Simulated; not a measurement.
# Y4Rh12S, revPBE: a self-consistent calculation at fixed positions

Program: an electronic-structure code (development build), plane waves with its own PAW datasets. The cell is a crystal's, with a point defect. It was generated, and needn't be a real material.

## Input

Lengths are in Å, energies in eV and positions fractional. Keys for the starting density, mixing and convergence are left out.

```yaml
crystal:
  lattice:
    - [8.418967, 4.23389, -0.012745]
    - [0.026267, 8.415246, -0.014831]
    - [-0.002665, -0.007415, 4.191085]
  atoms:
    - { symbol: "Y", position: [0.00033, 0.984597, 0.036283] }
    - { symbol: "Y", position: [0.012747, 0.501396, 0.000459] }
    - { symbol: "Y", position: [0.497256, 0.267761, 0.974511] }
    - { symbol: "Y", position: [0.523831, 0.729883, 0.018651] }
    - { symbol: Rh, position: [0.993145, 0.236621, 0.468536] }
    - { symbol: Rh, position: [0.013722, 0.726112, 0.518461] }
    - { symbol: Rh, position: [0.492608, 0.011655, 0.461663] }
    - { symbol: Rh, position: [0.482567, 0.489445, 0.435525] }
    - { symbol: Rh, position: [0.242631, 0.365625, 0.481756] }
    - { symbol: Rh, position: [0.255112, 0.854501, 0.492812] }
    - { symbol: Rh, position: [0.760261, 0.12151, 0.49054] }
    - { symbol: Rh, position: [0.737813, 0.645437, 0.510355] }
    - { symbol: Rh, position: [0.242152, 0.117341, 0.017933] }
    - { symbol: Rh, position: [0.254722, 0.626002, 0.021615] }
    - { symbol: Rh, position: [0.74977, 0.360926, 0.016352] }
    - { symbol: Rh, position: [0.757359, 0.882843, 0.972352] }
    - { symbol: S, position: [0.723972, 0.398325, 0.530141] }
kpoints:
  mp_grid: { grid: [2, 3, 4], shift: [0.5, 0.5, 0.5] }
magnetization:
  spin_polarized: false
scf:
  occupations: { method: fermi_dirac }
  lower_state_search: "off"
hamiltonian:
  pseudopotentials: { kind: paw }
  xc: revpbe
basis:
  ecutwfc: 420
```

## Result

- Free energy: -93224.0149 eV per cell, -5483.7656 eV per atom (its zero depends on the PAW datasets)
- Energy extrapolated to zero smearing: -93223.7093 eV per cell
- Valence electrons: 254
- k-points at the start of the run: 12
- Spin: not polarised

Electrons near each atom are the smooth valence density's integral over a sphere (radii in Å: Y 1.40, Rh 1.40, S 1.32). The spheres may overlap, only waves up to 11 Å⁻¹ are summed, and the values aren't ionic charges.

| Atom | Electrons |
|---|---|
| Y 1 | 9.08 |
| Y 2 | 9.02 |
| Y 3 | 9.07 |
| Y 4 | 9.02 |
| Rh 5 | 16.29 |
| Rh 6 | 16.14 |
| Rh 7 | 16.03 |
| Rh 8 | 16.66 |
| Rh 9 | 16.14 |
| Rh 10 | 16.06 |
| Rh 11 | 16.40 |
| Rh 12 | 16.45 |
| Rh 13 | 16.02 |
| Rh 14 | 16.21 |
| Rh 15 | 16.89 |
| Rh 16 | 16.08 |
| S 17 | 6.93 |

Long-wave Fourier components of the smooth valence density, as its integral over the cell times exp(-iG·r), in electrons:

| h k l | d, Å | Re | Im |
|---|---|---|---|
| 1 0 0 | 8.406 | 0.34 | 2.48 |
| 1 1 0 | 7.544 | 8.52 | 2.04 |
| 0 1 0 | 7.506 | -4.38 | -2.98 |
| 2 1 0 | 4.678 | 2.59 | 4.10 |
| 1 -1 0 | 4.651 | -0.59 | 0.96 |
| 1 2 0 | 4.207 | -27.6 | -6.40 |
| 2 0 0 | 4.203 | -28.4 | -1.40 |
| 0 0 1 | 4.191 | -26.8 | -14.6 |
| 2 2 0 | 3.772 | 5.49 | -2.37 |
| 0 2 0 | 3.753 | -5.46 | -2.03 |
| 1 0 -1 | 3.753 | 7.32 | -5.58 |
| 1 0 1 | 3.749 | -6.74 | 4.27 |
| 1 1 -1 | 3.669 | 5.94 | 7.59 |
| 0 1 -1 | 3.663 | 7.98 | -0.09 |

This state isn't known to be the ground state.
